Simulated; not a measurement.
# PtF6Zn, PBE: a self-consistent calculation at fixed positions

Program: an electronic-structure code (development build), plane waves with its own PAW datasets. The cell is strained, with displaced atoms. It was generated, and needn't be a real material.

## Input

Lengths are in Å, energies in eV and positions fractional. Keys for the starting density, mixing and convergence are left out.

```yaml
crystal:
  lattice:
    - [2.585428, 4.422438, 0.031522]
    - [-2.321105, 4.269831, -0.131812]
    - [0.062982, -2.950985, 4.864722]
  atoms:
    - { symbol: Pt, position: [0.0162, 0.975174, 0.991015] }
    - { symbol: F, position: [0.214741, 0.642, 0.733051] }
    - { symbol: F, position: [0.877384, 0.207277, 0.762189] }
    - { symbol: F, position: [0.629916, 0.855129, 0.741908] }
    - { symbol: F, position: [0.754442, 0.373208, 0.266274] }
    - { symbol: F, position: [0.157773, 0.764776, 0.257165] }
    - { symbol: F, position: [0.344822, 0.142114, 0.25839] }
    - { symbol: Zn, position: [0.48576, 0.501952, 0.478474] }
kpoints:
  mp_grid: { grid: [4, 5, 4], shift: [0.0, 0.0, 0.5] }
magnetization:
  spin_polarized: false
scf:
  occupations: { method: fermi_dirac }
  lower_state_search: "off"
hamiltonian:
  pseudopotentials: { kind: paw }
  xc: pbe
basis:
  ecutwfc: 420
```

## Result

- Free energy: -20687.6396 eV per cell, -2585.9550 eV per atom (its zero depends on the PAW datasets)
- Energy extrapolated to zero smearing: -20687.6395 eV per cell
- Valence electrons: 72
- k-points at the start of the run: 40
- Spin: not polarised

Electrons near each atom are the smooth valence density's integral over a sphere (radii in Å: Pt 1.40, F 0.96, Zn 1.40). The spheres may overlap, only waves up to 11 Å⁻¹ are summed, and the values aren't ionic charges.

| Atom | Electrons |
|---|---|
| Pt 1 | 18.00 |
| F 2 | 6.85 |
| F 3 | 6.80 |
| F 4 | 6.71 |
| F 5 | 6.72 |
| F 6 | 6.80 |
| F 7 | 6.75 |
| Zn 8 | 12.06 |

Long-wave Fourier components of the smooth valence density, as the integral over the cell of the density times exp(-iG·r), in electrons:

| h k l | d, Å | Re | Im |
|---|---|---|---|
| 0 0 1 | 4.822 | 2.46 | -0.61 |
| 1 0 0 | 4.247 | 5.38 | -3.50 |
| 1 1 -1 | 4.186 | 6.80 | 0.81 |
| 0 1 0 | 3.921 | 4.91 | 2.73 |
| 0 1 -1 | 3.711 | 28.3 | -2.29 |
| 1 1 0 | 3.679 | 27.7 | 0.45 |
| 1 0 -1 | 3.673 | 28.2 | -3.15 |
| 1 0 1 | 2.854 | 12.4 | 3.12 |
| 1 1 -2 | 2.814 | 10.5 | -2.52 |
| 0 1 1 | 2.640 | 11.8 | 3.46 |
| 2 1 -1 | 2.561 | 6.20 | -3.22 |
| 0 1 -2 | 2.453 | -2.44 | 1.75 |
| 1 -1 0 | 2.446 | 4.00 | -1.20 |
| 1 2 -1 | 2.424 | 0.60 | -1.09 |

This state isn't known to be the ground state.
